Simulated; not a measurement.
# RuO2, a composed functional: a self-consistent calculation at fixed positions

Program: an electronic-structure code (development build), plane waves with its own PAW datasets. The cell is a crystal's, with a point defect. It was generated, and needn't be a real material.

## Input

Lengths are in Å, energies in eV and positions fractional. Keys for the starting density, mixing and convergence are left out.

```yaml
crystal:
  lattice:
    - [0.02483, 2.336255, 2.402573]
    - [2.39221, -0.002679, 2.430082]
    - [2.370821, 2.342375, 0.01871]
  atoms:
    - { symbol: Ru, position: [0.986975, 0.094317, 0.972548] }
    - { symbol: O, position: [0.25695, 0.286986, 0.160535] }
    - { symbol: O, position: [0.735321, 0.749909, 0.759221] }
kpoints:
  mp_grid: { grid: [7, 6, 7], shift: [0.0, 0.5, 0.0] }
magnetization:
  spin_polarized: false
scf:
  occupations: { method: fermi_dirac, width: 0.0567 }
  lower_state_search: "off"
hamiltonian:
  pseudopotentials: { kind: paw }
  xc:
    exchange: { pbe: { weight: 1.0, kappa: 0.948, mu: 0.1148 } }
    correlation: { pbe: { weight: 1.0, beta: 0.0479 } }
basis:
  ecutwfc: 420
```

## Result

- Free energy: -6926.1073 eV per cell, -2308.7024 eV per atom (its zero depends on the PAW datasets)
- Energy extrapolated to zero smearing: -6926.1026 eV per cell
- Valence electrons: 28
- k-points at the start of the run: 147
- Spin: not polarised

Electrons near each atom are the smooth valence density's integral over a sphere (radii in Å: Ru 1.40, O 0.95). The spheres may overlap, only waves up to 11 Å⁻¹ are summed, and the values aren't ionic charges.

| Atom | Electrons |
|---|---|
| Ru 1 | 16.17 |
| O 2 | 5.81 |
| O 3 | 5.80 |

Long-wave Fourier components of the smooth valence density, as its integral over the cell times exp(-iG·r), in electrons:

| h k l | d, Å | Re | Im |
|---|---|---|---|
| 0 1 0 | 2.758 | 6.35 | -4.77 |
| 1 1 1 | 2.754 | 7.27 | -3.05 |
| 0 0 1 | 2.726 | 11.0 | 2.11 |
| 1 0 0 | 2.716 | 8.09 | 0.69 |
| 1 1 0 | 2.407 | -0.65 | -3.05 |
| 0 1 1 | 2.369 | -0.33 | -4.01 |
| 1 0 1 | 2.341 | 0.37 | -0.06 |
| 1 2 1 | 1.705 | 7.21 | -3.23 |
| 0 1 -1 | 1.681 | 6.82 | -4.32 |
| 2 1 1 | 1.675 | 8.41 | -0.21 |
| 1 0 -1 | 1.672 | 8.10 | -1.31 |
| 1 1 2 | 1.666 | 7.66 | 0.97 |
| 1 -1 0 | 1.664 | 7.57 | 3.14 |
| 1 2 0 | 1.454 | 2.29 | -2.81 |

This state isn't known to be the ground state.
